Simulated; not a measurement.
# F6YCs2Na, B3LYP: a self-consistent calculation at fixed positions

Program: an electronic-structure code (development build), plane waves with its own PAW datasets. The cell is strained, with displaced atoms. It was generated, and needn't be a real material.

## Input

Lengths are in Å, energies in eV and positions fractional. Keys for the starting density, mixing and convergence are left out.

```yaml
crystal:
  lattice:
    - [0.103729, 4.533661, 4.63909]
    - [4.640019, -0.054856, 4.797675]
    - [4.294926, 4.347153, 0.290237]
  atoms:
    - { symbol: F, position: [0.753599, 0.257731, 0.246032] }
    - { symbol: F, position: [0.259249, 0.725835, 0.282361] }
    - { symbol: F, position: [0.227871, 0.756113, 0.76687] }
    - { symbol: F, position: [0.736523, 0.24732, 0.76717] }
    - { symbol: F, position: [0.250733, 0.258572, 0.744019] }
    - { symbol: F, position: [0.761517, 0.753576, 0.250094] }
    - { symbol: "Y", position: [0.014064, 0.974847, 0.988394] }
    - { symbol: Cs, position: [0.265459, 0.241073, 0.232678] }
    - { symbol: Cs, position: [0.765345, 0.749394, 0.722843] }
    - { symbol: Na, position: [0.51924, 0.474982, 0.509596] }
kpoints:
  mp_grid: { grid: [2, 2, 2], shift: [0, 0, 0] }
magnetization:
  spin_polarized: false
scf:
  occupations: { method: gaussian, width: 0.0206 }
hamiltonian:
  pseudopotentials: { kind: paw }
  xc: b3lyp
basis:
  ecutwfc: 420
```

## Result

The hybrid ran on the mesh above. Its free energy and density were then corrected to a 4×4×4 mesh, by adding the change that a BLYP run showed between the two meshes.

- Free energy: -21605.7001 eV per cell, -2160.5700 eV per atom (its zero depends on the PAW datasets)
- Valence electrons: 80
- k-points at the start of the run: 8
- Spin: not polarised

Electrons near each atom are the smooth valence density's integral over a sphere (radii in Å: F 0.96, Y 1.40, Cs 1.40, Na 1.40). The spheres may overlap, only waves up to 11 Å⁻¹ are summed, and the values aren't ionic charges.

| Atom | Electrons |
|---|---|
| F 1 | 6.73 |
| F 2 | 6.72 |
| F 3 | 6.80 |
| F 4 | 6.75 |
| F 5 | 6.72 |
| F 6 | 6.75 |
| Y 7 | 9.00 |
| Cs 8 | 6.71 |
| Cs 9 | 6.71 |
| Na 10 | 8.60 |

Long-wave Fourier components of the smooth valence density, as its integral over the cell times exp(-iG·r), in electrons:

| h k l | d, Å | Re | Im |
|---|---|---|---|
| 0 1 0 | 5.390 | -0.73 | -0.14 |
| 1 1 1 | 5.295 | -0.39 | 1.18 |
| 1 0 0 | 5.142 | 0.61 | 0.32 |
| 0 0 1 | 4.860 | -0.49 | 0.94 |
| 1 1 0 | 4.554 | 17.1 | 3.95 |
| 1 0 1 | 4.461 | 17.3 | -0.12 |
| 0 1 1 | 4.394 | 17.2 | 0.54 |
| 1 2 1 | 3.335 | 8.01 | 5.66 |
| 2 1 1 | 3.241 | 7.92 | 1.18 |
| 1 -1 0 | 3.223 | 7.54 | -4.48 |
| 0 1 -1 | 3.135 | 7.58 | -0.85 |
| 1 1 2 | 3.046 | 7.06 | 4.56 |
| 1 0 -1 | 3.014 | 6.69 | -1.23 |
| 2 2 1 | 2.824 | -3.94 | 1.03 |

This state isn't known to be the ground state.
